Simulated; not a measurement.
# Dy4Ge8Ni4, r2SCAN: a self-consistent calculation at fixed positions

Program: an electronic-structure code (development build), plane waves with its own PAW datasets. The cell matches entry 4310637 of the Crystallography Open Database, at 1.042 times its volume per atom.

## Input

Lengths are in Å, energies in eV and positions fractional. Keys for the starting density, mixing and convergence are left out.

```yaml
crystal:
  lattice:
    - [0.0, 8.988202, 0.0]
    - [4.236709, 0.0, 0.0]
    - [2.118354, 4.494101, -7.982359]
  atoms:
    - { symbol: Dy, position: [0.70813, 0.20813, 0.58374] }
    - { symbol: Dy, position: [0.29187, 0.79187, 0.41626] }
    - { symbol: Dy, position: [0.28309, 0.0, 0.0] }
    - { symbol: Dy, position: [0.71691, 0.0, 0.0] }
    - { symbol: Ge, position: [0.91432, 0.41432, 0.17136] }
    - { symbol: Ge, position: [0.08568, 0.58568, 0.82864] }
    - { symbol: Ge, position: [0.57863, 0.57863, 0.84274] }
    - { symbol: Ge, position: [0.42137, 0.42137, 0.15726] }
    - { symbol: Ge, position: [0.34978, 0.19068, 0.61864] }
    - { symbol: Ge, position: [0.03158, 0.19068, 0.61864] }
    - { symbol: Ge, position: [0.65022, 0.80932, 0.38136] }
    - { symbol: Ge, position: [0.96842, 0.80932, 0.38136] }
    - { symbol: Ni, position: [0.5818, 0.3466, 0.3068] }
    - { symbol: Ni, position: [0.1114, 0.3466, 0.3068] }
    - { symbol: Ni, position: [0.4182, 0.6534, 0.6932] }
    - { symbol: Ni, position: [0.8886, 0.6534, 0.6932] }
kpoints:
  mp_grid: { grid: [3, 5, 3], shift: [0.0, 0.0, 0.0] }
magnetization:
  spin_polarized: false
scf:
  occupations: { method: fermi_dirac, width: 0.1247 }
  lower_state_search: standard
hamiltonian:
  pseudopotentials: { kind: paw }
  xc: r2scan
basis:
  ecutwfc: 500
```

## Result

- Free energy: -100268.7993 eV per cell, -6266.8000 eV per atom (its zero depends on the PAW datasets)
- Energy extrapolated to zero smearing: -100267.9378 eV per cell
- Valence electrons: 264
- k-points at the start of the run: 16
- Spin: not polarised

Electrons near each atom are the smooth valence density's integral over a sphere (radii in Å: Dy 1.40, Ge 1.40, Ni 1.38). The spheres may overlap, only waves up to 11 Å⁻¹ are summed, and the values aren't ionic charges.

| Atom | Electrons |
|---|---|
| Dy 1 | 17.92 |
| Dy 2 | 17.92 |
| Dy 3 | 17.80 |
| Dy 4 | 17.80 |
| Ge 5 | 12.75 |
| Ge 6 | 12.75 |
| Ge 7 | 13.24 |
| Ge 8 | 13.24 |
| Ge 9 | 13.06 |
| Ge 10 | 13.06 |
| Ge 11 | 13.06 |
| Ge 12 | 13.06 |
| Ni 13 | 17.86 |
| Ni 14 | 17.86 |
| Ni 15 | 17.86 |
| Ni 16 | 17.86 |

Long-wave Fourier components of the smooth valence density, as its integral over the cell times exp(-iG·r), in electrons:

| h k l | d, Å | Re | Im |
|---|---|---|---|
| 0 0 1 | 7.982 | -30.8 | 0.00 |
| 1 0 0 | 7.832 | -11.2 | 0.00 |
| 1 0 1 | 7.832 | -11.2 | 0.00 |
| 1 0 2 | 4.579 | -4.03 | 0.00 |
| 1 0 -1 | 4.579 | -4.03 | 0.00 |
| 2 0 1 | 4.494 | -32.1 | 0.00 |
| 0 1 0 | 4.095 | -19.8 | 0.00 |
| 0 1 1 | 4.095 | -19.7 | 0.00 |
| 0 0 2 | 3.991 | -19.1 | 0.00 |
| 2 0 0 | 3.916 | 4.35 | 0.00 |
| 2 0 2 | 3.916 | 4.35 | 0.00 |
| 1 1 1 | 3.832 | -5.98 | 0.00 |
| 1 -1 0 | 3.832 | -5.98 | 0.00 |
| 1 1 2 | 3.455 | 1.30 | 0.00 |

This state isn't known to be the ground state.
